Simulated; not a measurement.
# CsHgNa3, r2SCAN: a self-consistent calculation at fixed positions

Program: an electronic-structure code (development build), plane waves with its own PAW datasets. The cell is a known structure type with other elements put in, at an estimated volume. It was generated, and needn't be a real material.

## Input

Lengths are in Å, energies in eV and positions fractional. Keys for the starting density, mixing and convergence are left out.

```yaml
crystal:
  lattice:
    - [5.321171, 0.0, 0.0]
    - [0.0, 5.321171, 0.0]
    - [0.0, 0.0, 5.321171]
  atoms:
    - { symbol: Cs, position: [0.0, 0.0, 0.0] }
    - { symbol: Hg, position: [0.5, 0.5, 0.5] }
    - { symbol: Na, position: [0.0, 0.5, 0.5] }
    - { symbol: Na, position: [0.5, 0.0, 0.5] }
    - { symbol: Na, position: [0.5, 0.5, 0.0] }
kpoints:
  mp_grid: { grid: [4, 4, 4], shift: [0.0, 0.0, 0.0] }
magnetization:
  spin_polarized: false
scf:
  occupations: { method: gaussian, width: 0.1868 }
  lower_state_search: "off"
hamiltonian:
  pseudopotentials: { kind: paw }
  xc: r2scan
basis:
  ecutwfc: 500
```

## Result

- Free energy: -23978.7033 eV per cell, -4795.7407 eV per atom (its zero depends on the PAW datasets)
- Energy extrapolated to zero smearing: -23978.6804 eV per cell
- Valence electrons: 56
- k-points at the start of the run: 10
- Spin: not polarised

Electrons near each atom are the smooth valence density's integral over a sphere (radii in Å: Cs 1.40, Hg 1.40, Na 1.40). The spheres may overlap, only waves up to 11 Å⁻¹ are summed, and the values aren't ionic charges.

| Atom | Electrons |
|---|---|
| Cs 1 | 6.69 |
| Hg 2 | 18.76 |
| Na 3 | 8.46 |
| Na 4 | 8.46 |
| Na 5 | 8.46 |

Long-wave Fourier components of the smooth valence density, as its integral over the cell times exp(-iG·r), in electrons:

| h k l | d, Å | Re | Im |
|---|---|---|---|
| 0 0 1 | 5.321 | -19.1 | 0.00 |
| 0 1 0 | 5.321 | -19.1 | 0.00 |
| 1 0 0 | 5.321 | -19.1 | 0.00 |
| 0 1 1 | 3.763 | 11.8 | 0.00 |
| 0 1 -1 | 3.763 | 11.8 | 0.00 |
| 1 0 1 | 3.763 | 11.8 | 0.00 |
| 1 0 -1 | 3.763 | 11.8 | 0.00 |
| 1 1 0 | 3.763 | 11.8 | 0.00 |
| 1 -1 0 | 3.763 | 11.8 | 0.00 |
| 1 1 1 | 3.072 | 10.6 | 0.00 |
| 1 1 -1 | 3.072 | 10.6 | 0.00 |
| 1 -1 1 | 3.072 | 10.6 | 0.00 |
| 1 -1 -1 | 3.072 | 10.6 | 0.00 |
| 0 0 2 | 2.661 | 32.2 | 0.00 |

This state isn't known to be the ground state.
